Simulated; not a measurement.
# W, r2SCAN: a self-consistent calculation at fixed positions

Program: an electronic-structure code (development build), plane waves with its own PAW datasets. The cell matches entry 9006488 of the Crystallography Open Database, at 1.018 times its volume per atom.

## Input

Lengths are in Å, energies in eV and positions fractional. Keys for the starting density, mixing and convergence are left out.

```yaml
crystal:
  lattice:
    - [-1.5959048, 1.5959048, 1.5959048]
    - [1.5959048, -1.5959048, 1.5959048]
    - [1.5959048, 1.5959048, -1.5959048]
  atoms:
    - { symbol: W, position: [0.0, 0.0, 0.0] }
kpoints:
  mp_grid: { grid: [8, 8, 8], shift: [0.0, 0.0, 0.0] }
magnetization:
  spin_polarized: false
scf:
  occupations: { method: fermi_dirac }
  lower_state_search: "off"
hamiltonian:
  pseudopotentials: { kind: paw }
  xc: r2scan
basis:
  ecutwfc: 500
```

## Result

- Free energy: -10397.2985 eV per cell, -10397.2985 eV per atom (its zero depends on the PAW datasets)
- Energy extrapolated to zero smearing: -10397.2958 eV per cell
- Valence electrons: 14
- k-points at the start of the run: 29
- Spin: not polarised

Electrons near each atom are the smooth valence density's integral over a sphere (radii in Å: W 1.40). The spheres may overlap, only waves up to 11 Å⁻¹ are summed, and the values aren't ionic charges.

| Atom | Electrons |
|---|---|
| W 1 | 12.60 |

Long-wave Fourier components of the smooth valence density, as its integral over the cell times exp(-iG·r), in electrons:

| h k l | d, Å | Re | Im |
|---|---|---|---|
| 0 0 1 | 2.257 | 4.85 | 0.00 |
| 0 1 0 | 2.257 | 4.85 | 0.00 |
| 0 1 -1 | 2.257 | 4.85 | 0.00 |
| 1 0 0 | 2.257 | 4.85 | 0.00 |
| 1 0 -1 | 2.257 | 4.85 | 0.00 |
| 1 -1 0 | 2.257 | 4.85 | 0.00 |
| 1 1 -1 | 1.596 | 2.18 | 0.00 |
| 1 -1 1 | 1.596 | 2.18 | 0.00 |
| 1 -1 -1 | 1.596 | 2.18 | 0.00 |
| 0 2 -1 | 1.303 | 1.06 | 0.00 |
| 1 1 0 | 1.303 | 1.06 | 0.00 |
| 1 1 -2 | 1.303 | 1.06 | 0.00 |
| 2 0 -1 | 1.303 | 1.06 | 0.00 |
| 0 1 1 | 1.303 | 1.06 | 0.00 |

This state isn't known to be the ground state.
